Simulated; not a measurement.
# Ge3C2Y2, PBE: a self-consistent calculation at fixed positions

Program: an electronic-structure code (development build), plane waves with its own PAW datasets. The cell is a known structure type with other elements put in, then strained and with its atoms displaced. It was generated, and needn't be a real material.

## Input

Lengths are in Å, energies in eV and positions fractional. Keys for the starting density, mixing and convergence are left out.

```yaml
crystal:
  lattice:
    - [3.834688, 0.019417, -0.02402]
    - [1.878097, -7.788651, -0.001935]
    - [0.025615, 0.005315, -4.108914]
  atoms:
    - { symbol: Ge, position: [0.989895, 0.003984, 0.999056] }
    - { symbol: C, position: [0.109018, 0.787158, 0.002037] }
    - { symbol: C, position: [0.89446, 0.209827, 0.009119] }
    - { symbol: Ge, position: [0.218119, 0.565074, 0.988811] }
    - { symbol: Ge, position: [0.789548, 0.433341, 0.997714] }
    - { symbol: "Y", position: [0.366547, 0.266327, 0.504329] }
    - { symbol: "Y", position: [0.629778, 0.731978, 0.504971] }
kpoints:
  mp_grid: { grid: [5, 3, 5], shift: [0.5, 0.0, 0.5] }
magnetization:
  spin_polarized: false
scf:
  occupations: { method: fermi_dirac }
  lower_state_search: "off"
hamiltonian:
  pseudopotentials: { kind: paw }
  xc: pbe
basis:
  ecutwfc: 420
```

## Result

- Free energy: -21079.2948 eV per cell, -3011.3278 eV per atom (its zero depends on the PAW datasets)
- Energy extrapolated to zero smearing: -21079.2580 eV per cell
- Valence electrons: 72
- k-points at the start of the run: 38
- Spin: not polarised

Electrons near each atom are the smooth valence density's integral over a sphere (radii in Å: Ge 1.40, C 1.06, Y 1.40). The spheres may overlap, only waves up to 11 Å⁻¹ are summed, and the values aren't ionic charges.

| Atom | Electrons |
|---|---|
| Ge 1 | 14.18 |
| C 2 | 4.19 |
| C 3 | 4.31 |
| Ge 4 | 14.11 |
| Ge 5 | 14.10 |
| Y 6 | 8.87 |
| Y 7 | 8.88 |

Long-wave Fourier components of the smooth valence density, as its integral over the cell times exp(-iG·r), in electrons:

| h k l | d, Å | Re | Im |
|---|---|---|---|
| 0 1 0 | 7.798 | -11.2 | -0.43 |
| 0 0 1 | 4.109 | 25.6 | 1.22 |
| 0 2 0 | 3.899 | 7.48 | -0.64 |
| 1 0 0 | 3.732 | 11.2 | 0.42 |
| 1 1 0 | 3.715 | 10.8 | 0.18 |
| 0 1 -1 | 3.639 | -5.77 | 0.50 |
| 0 1 1 | 3.631 | -6.54 | -1.21 |
| 1 -1 0 | 3.101 | 4.66 | 1.33 |
| 1 2 0 | 3.071 | 5.44 | 0.47 |
| 0 2 -1 | 2.832 | 26.9 | -0.79 |
| 0 2 1 | 2.825 | 27.6 | 0.17 |
| 1 0 1 | 2.780 | 23.8 | 0.45 |
| 1 1 1 | 2.771 | 21.9 | 0.25 |
| 1 0 -1 | 2.745 | 22.4 | 0.65 |

This state isn't known to be the ground state.
